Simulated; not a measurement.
# O4Pd4, PBE: a self-consistent calculation at fixed positions

Program: an electronic-structure code (development build), plane waves with its own PAW datasets. The cell is strained, with displaced atoms. It was generated, and needn't be a real material.

## Input

Lengths are in Å, energies in eV and positions fractional. Keys for the starting density, mixing and convergence are left out.

```yaml
crystal:
  lattice:
    - [5.865485, -0.076402, 0.103119]
    - [-0.038201, 3.015063, -0.021803]
    - [3.023398, -0.076536, 5.218065]
  atoms:
    - { symbol: O, position: [0.397164, 0.058754, 0.234503] }
    - { symbol: O, position: [0.842068, 0.974747, 0.293415] }
    - { symbol: O, position: [0.1368, 0.01129, 0.758738] }
    - { symbol: O, position: [0.678726, 0.049483, 0.735246] }
    - { symbol: Pd, position: [0.201635, 0.060746, 0.021051] }
    - { symbol: Pd, position: [0.73616, 0.066786, 0.991889] }
    - { symbol: Pd, position: [0.208705, 0.480337, 0.520588] }
    - { symbol: Pd, position: [0.812916, 0.531206, 0.490391] }
kpoints:
  mp_grid: { grid: [4, 6, 4], shift: [0.0, 0.0, 0.0] }
magnetization:
  spin_polarized: false
scf:
  occupations: { method: fermi_dirac }
  lower_state_search: "off"
hamiltonian:
  pseudopotentials: { kind: paw }
  xc: pbe
basis:
  ecutwfc: 420
```

## Result

- Free energy: -30149.5993 eV per cell, -3768.6999 eV per atom (its zero depends on the PAW datasets)
- Energy extrapolated to zero smearing: -30149.5575 eV per cell
- Valence electrons: 96
- k-points at the start of the run: 52
- Spin: not polarised

Electrons near each atom are the smooth valence density's integral over a sphere (radii in Å: O 0.95, Pd 1.40). The spheres may overlap, only waves up to 11 Å⁻¹ are summed, and the values aren't ionic charges.

| Atom | Electrons |
|---|---|
| O 1 | 5.82 |
| O 2 | 5.88 |
| O 3 | 5.85 |
| O 4 | 5.87 |
| Pd 5 | 17.90 |
| Pd 6 | 18.47 |
| Pd 7 | 17.82 |
| Pd 8 | 18.39 |

Long-wave Fourier components of the smooth valence density, as the integral over the cell of the density times exp(-iG·r), in electrons:

| h k l | d, Å | Re | Im |
|---|---|---|---|
| 1 0 1 | 5.176 | -6.96 | 1.25 |
| 0 0 1 | 5.164 | -1.13 | -0.01 |
| 1 0 0 | 5.023 | 12.7 | 1.94 |
| 1 0 2 | 3.015 | 0.54 | 0.79 |
| 0 1 0 | 3.014 | 15.1 | -10.7 |
| 2 0 1 | 2.931 | 13.9 | -14.4 |
| 1 0 -1 | 2.924 | -5.73 | -2.47 |
| 1 -1 1 | 2.639 | 0.42 | -2.13 |
| 0 1 -1 | 2.619 | 37.5 | -7.62 |
| 1 -1 0 | 2.602 | -1.35 | 0.81 |
| 2 0 2 | 2.588 | -35.2 | -3.12 |
| 0 1 1 | 2.587 | 38.4 | -9.97 |
| 0 0 2 | 2.582 | 25.0 | -2.06 |
| 1 1 1 | 2.572 | 9.43 | 1.13 |

This state isn't known to be the ground state.
